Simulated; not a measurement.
# CmO2, LC-ωPBE: a self-consistent calculation at fixed positions

Program: an electronic-structure code (development build), plane waves with its own PAW datasets. The cell matches entry 9009009 of the Crystallography Open Database, at 1.037 times its volume per atom.

## Input

Lengths are in Å, energies in eV and positions fractional. Keys for the starting density, mixing and convergence are left out.

```yaml
crystal:
  lattice:
    - [0.0, 2.718985, 2.718985]
    - [2.718985, 0.0, 2.718985]
    - [2.718985, 2.718985, 0.0]
  atoms:
    - { symbol: Cm, position: [0.0, 0.0, 0.0], spin: 7.0 }
    - { symbol: O, position: [0.25, 0.25, 0.25] }
    - { symbol: O, position: [0.75, 0.75, 0.75] }
kpoints:
  mp_grid: { grid: [6, 6, 6], shift: [0, 0, 0] }
magnetization:
  spin_polarized: true
scf:
  occupations: { method: fermi_dirac }
hamiltonian:
  pseudopotentials: { kind: paw }
  xc: lc_wpbe
basis:
  ecutwfc: 420
```

## Result

- Free energy: -17318.9317 eV per cell, -5772.9772 eV per atom (its zero depends on the PAW datasets)
- Energy extrapolated to zero smearing: -17318.9317 eV per cell
- Valence electrons: 30
- k-points at the start of the run: 16
- Spin: collinear
- Total spin moment of the cell: about 6.0 μB

Electrons near each atom are the smooth valence density's integral over a sphere (radii in Å: Cm 1.40, O 0.95). The spheres may overlap, only waves up to 11 Å⁻¹ are summed, and the values aren't ionic charges. The spin moments are the program's own, from other spheres that don't overlap.

| Atom | Electrons | Spin moment, μB |
|---|---|---|
| Cm 1 | 15.19 | 5.75 |
| O 2 | 5.74 | -0.06 |
| O 3 | 5.74 | -0.06 |

Long-wave Fourier components of the smooth valence density, as its integral over the cell times exp(-iG·r), in electrons:

| h k l | d, Å | Re | Im |
|---|---|---|---|
| 0 0 1 | 3.140 | 9.85 | 0.00 |
| 0 1 0 | 3.140 | 9.85 | 0.00 |
| 1 0 0 | 3.140 | 9.85 | 0.00 |
| 1 1 1 | 3.140 | 9.85 | 0.00 |
| 0 1 1 | 2.719 | -0.10 | 0.00 |
| 1 0 1 | 2.719 | -0.10 | 0.00 |
| 1 1 0 | 2.719 | -0.10 | 0.00 |
| 0 1 -1 | 1.923 | 10.7 | 0.00 |
| 1 0 -1 | 1.923 | 10.7 | 0.00 |
| 1 1 2 | 1.923 | 10.7 | 0.00 |
| 1 2 1 | 1.923 | 10.7 | 0.00 |
| 1 -1 0 | 1.923 | 10.7 | 0.00 |
| 2 1 1 | 1.923 | 10.7 | 0.00 |
| 0 1 2 | 1.640 | 3.44 | 0.00 |

This state isn't known to be the ground state. An open f shell has many self-consistent states, and a run often ends in a higher one.
